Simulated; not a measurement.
# Pt5Sr, a composed functional: a self-consistent calculation at fixed positions

Program: an electronic-structure code (development build), plane waves with its own PAW datasets. The cell is strained, with displaced atoms. It was generated, and needn't be a real material.

## Input

Lengths are in Å, energies in eV and positions fractional. Keys for the starting density, mixing and convergence are left out.

```yaml
crystal:
  lattice:
    - [5.513849, 0.031717, -0.01309]
    - [-2.729456, 4.580398, -0.029492]
    - [-0.010585, -0.033648, 4.288169]
  atoms:
    - { symbol: Pt, position: [0.515936, 0.026581, 0.493544] }
    - { symbol: Pt, position: [0.491967, 0.490204, 0.514327] }
    - { symbol: Pt, position: [0.967018, 0.496897, 0.495531] }
    - { symbol: Pt, position: [0.326776, 0.659727, 0.93294] }
    - { symbol: Pt, position: [0.683079, 0.310999, 0.040454] }
    - { symbol: Sr, position: [0.935717, 0.966539, 0.02574] }
kpoints:
  mp_grid: { grid: [4, 4, 4], shift: [0.5, 0.0, 0.5] }
magnetization:
  spin_polarized: false
scf:
  occupations: { method: fermi_dirac, width: 0.0542 }
  lower_state_search: "off"
hamiltonian:
  pseudopotentials: { kind: paw }
  xc: { exchange: { rpw86: 0.31, slater: 0.69 }, correlation: pbe }
basis:
  ecutwfc: 420
```

## Result

- Free energy: -64920.4695 eV per cell, -10820.0782 eV per atom (its zero depends on the PAW datasets)
- Energy extrapolated to zero smearing: -64920.4542 eV per cell
- Valence electrons: 100
- k-points at the start of the run: 32
- Spin: not polarised

Electrons near each atom are the smooth valence density's integral over a sphere (radii in Å: Pt 1.40, Sr 1.40). The spheres may overlap, only waves up to 11 Å⁻¹ are summed, and the values aren't ionic charges.

| Atom | Electrons |
|---|---|
| Pt 1 | 17.38 |
| Pt 2 | 17.21 |
| Pt 3 | 17.32 |
| Pt 4 | 17.20 |
| Pt 5 | 17.41 |
| Sr 6 | 8.16 |

Long-wave Fourier components of the smooth valence density, as its integral over the cell times exp(-iG·r), in electrons:

| h k l | d, Å | Re | Im |
|---|---|---|---|
| 1 0 0 | 4.753 | -21.0 | 6.87 |
| 1 -1 0 | 4.704 | -24.6 | -0.33 |
| 0 1 0 | 4.596 | -20.8 | -3.29 |
| 0 0 1 | 4.288 | -8.91 | 1.42 |
| 1 0 -1 | 3.203 | -0.61 | 2.51 |
| 1 -1 1 | 3.175 | -2.95 | 5.71 |
| 1 0 1 | 3.164 | 13.9 | -2.72 |
| 1 -1 -1 | 3.163 | 9.12 | 4.33 |
| 0 1 -1 | 3.160 | 12.9 | 5.71 |
| 0 1 1 | 3.111 | 0.00 | -0.99 |
| 2 -1 0 | 2.757 | 13.3 | -5.26 |
| 1 1 0 | 2.691 | 13.3 | 4.90 |
| 1 -2 0 | 2.665 | 12.8 | -4.05 |
| 2 0 0 | 2.376 | 15.9 | 5.56 |

This state isn't known to be the ground state.
